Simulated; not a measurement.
# BaO3Cr, HSE06: a self-consistent calculation at fixed positions

Program: an electronic-structure code (development build), plane waves with its own PAW datasets. The cell is a known structure type with other elements put in, at an estimated volume. It was generated, and needn't be a real material.

## Input

Lengths are in Å, energies in eV and positions fractional. Keys for the starting density, mixing and convergence are left out.

```yaml
crystal:
  lattice:
    - [4.00246274, 0.0, 0.0]
    - [0.0, 4.00246274, 0.0]
    - [0.0, 0.0, 4.00246274]
  atoms:
    - { symbol: Ba, position: [0.0, 0.0, 0.0] }
    - { symbol: O, position: [0.5, 0.5, 0.0] }
    - { symbol: O, position: [0.0, 0.5, 0.5] }
    - { symbol: O, position: [0.5, 0.0, 0.5] }
    - { symbol: Cr, position: [0.5, 0.5, 0.5], spin: 3.0 }
kpoints:
  mp_grid: { grid: [5, 5, 5], shift: [0, 0, 0] }
magnetization:
  spin_polarized: true
scf:
  occupations: { method: fermi_dirac, width: 0.0122 }
hamiltonian:
  pseudopotentials: { kind: paw }
  xc: hse06
basis:
  ecutwfc: 420
```

## Result

- Free energy: -11036.2997 eV per cell, -2207.2599 eV per atom (its zero depends on the PAW datasets)
- Energy extrapolated to zero smearing: -11036.2996 eV per cell
- Valence electrons: 42
- k-points at the start of the run: 10
- Spin: collinear
- Total spin moment of the cell: about 2.0 μB

Electrons near each atom are the smooth valence density's integral over a sphere (radii in Å: Ba 1.40, O 0.95, Cr 1.40). The spheres may overlap, only waves up to 11 Å⁻¹ are summed, and the values aren't ionic charges. The spin moments are the program's own, from other spheres that don't overlap.

| Atom | Electrons | Spin moment, μB |
|---|---|---|
| Ba 1 | 7.42 | 0.00 |
| O 2 | 5.69 | -0.04 |
| O 3 | 5.69 | -0.04 |
| O 4 | 5.69 | -0.04 |
| Cr 5 | 13.76 | 1.85 |

Long-wave Fourier components of the smooth valence density, as the integral over the cell of the density times exp(-iG·r), in electrons:

| h k l | d, Å | Re | Im |
|---|---|---|---|
| 0 0 1 | 4.003 | -10.5 | 0.00 |
| 0 1 0 | 4.003 | -10.5 | 0.00 |
| 1 0 0 | 4.003 | -10.5 | 0.00 |
| 0 1 1 | 2.830 | 7.49 | 0.00 |
| 0 1 -1 | 2.830 | 7.42 | 0.00 |
| 1 0 1 | 2.830 | 7.42 | 0.00 |
| 1 0 -1 | 2.830 | 7.49 | 0.00 |
| 1 1 0 | 2.830 | 7.42 | 0.00 |
| 1 -1 0 | 2.830 | 7.49 | 0.00 |
| 1 1 1 | 2.311 | 5.17 | 0.00 |
| 1 1 -1 | 2.311 | 5.17 | 0.00 |
| 1 -1 1 | 2.311 | 5.17 | 0.00 |
| 1 -1 -1 | 2.311 | 5.16 | 0.00 |
| 0 0 2 | 2.001 | 16.5 | 0.00 |

This state isn't known to be the ground state. A hybrid can settle in a wrong state on a partly filled d or f shell, so these values are doubtful.
